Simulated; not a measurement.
# SeZn, a composed functional: a self-consistent calculation at fixed positions

Program: an electronic-structure code (development build), plane waves with its own PAW datasets. The system is an isolated atom, molecule or cluster in a periodic box.

## Input

Lengths are in Å, energies in eV and positions fractional. Keys for the starting density, mixing and convergence are left out.

```yaml
crystal:
  lattice:
    - [8.888681, 0.0, 0.0]
    - [0.0, 12.610572, 0.0]
    - [0.0, 0.0, 13.492132]
  atoms:
    - { symbol: Se, position: [0.552696, 0.390501, 0.867417] }
    - { symbol: Zn, position: [0.59018, 0.302967, 0.731663] }
kpoints:
  mp_grid: { grid: [1, 1, 1], shift: [0.0, 0.0, 0.0] }
magnetization:
  spin_polarized: false
scf:
  occupations: { method: gaussian, width: 0.0116 }
  lower_state_search: "off"
hamiltonian:
  pseudopotentials: { kind: paw }
  xc: { exchange: { rpw86: 0.37, b88: 0.63 }, correlation: lyp }
basis:
  ecutwfc: 420
```

## Result

- Free energy: -8822.8240 eV per cell, -4411.4120 eV per atom (its zero depends on the PAW datasets)
- Energy extrapolated to zero smearing: -8822.8240 eV per cell
- Valence electrons: 28
- k-points at the start of the run: 1
- Spin: not polarised

Electrons near each atom are the smooth valence density's integral over a sphere (radii in Å: Se 1.40, Zn 1.40). The spheres may overlap, only waves up to 11 Å⁻¹ are summed, and the values aren't ionic charges.

| Atom | Electrons |
|---|---|
| Se 1 | 14.86 |
| Zn 2 | 11.04 |

Long-wave Fourier components of the smooth valence density, as its integral over the cell times exp(-iG·r), in electrons:

| h k l | d, Å | Re | Im |
|---|---|---|---|
| 0 0 1 | 13.492 | 9.47 | 23.2 |
| 0 1 0 | 12.611 | -16.0 | -20.8 |
| 0 1 1 | 9.213 | 10.2 | -18.1 |
| 0 1 -1 | 9.213 | -25.3 | 7.05 |
| 1 0 0 | 8.889 | -23.9 | 11.0 |
| 1 0 1 | 7.423 | -17.9 | -17.0 |
| 1 0 -1 | 7.423 | 0.90 | 22.4 |
| 1 1 0 | 7.265 | 22.5 | 12.0 |
| 1 -1 0 | 7.265 | 5.35 | -23.3 |
| 0 0 2 | 6.746 | -12.1 | 12.5 |
| 1 1 1 | 6.397 | -2.11 | 21.2 |
| 1 1 -1 | 6.397 | 18.6 | -15.7 |
| 1 -1 1 | 6.397 | 24.9 | -3.95 |
| 1 -1 -1 | 6.397 | -14.3 | -10.6 |

This state isn't known to be the ground state.
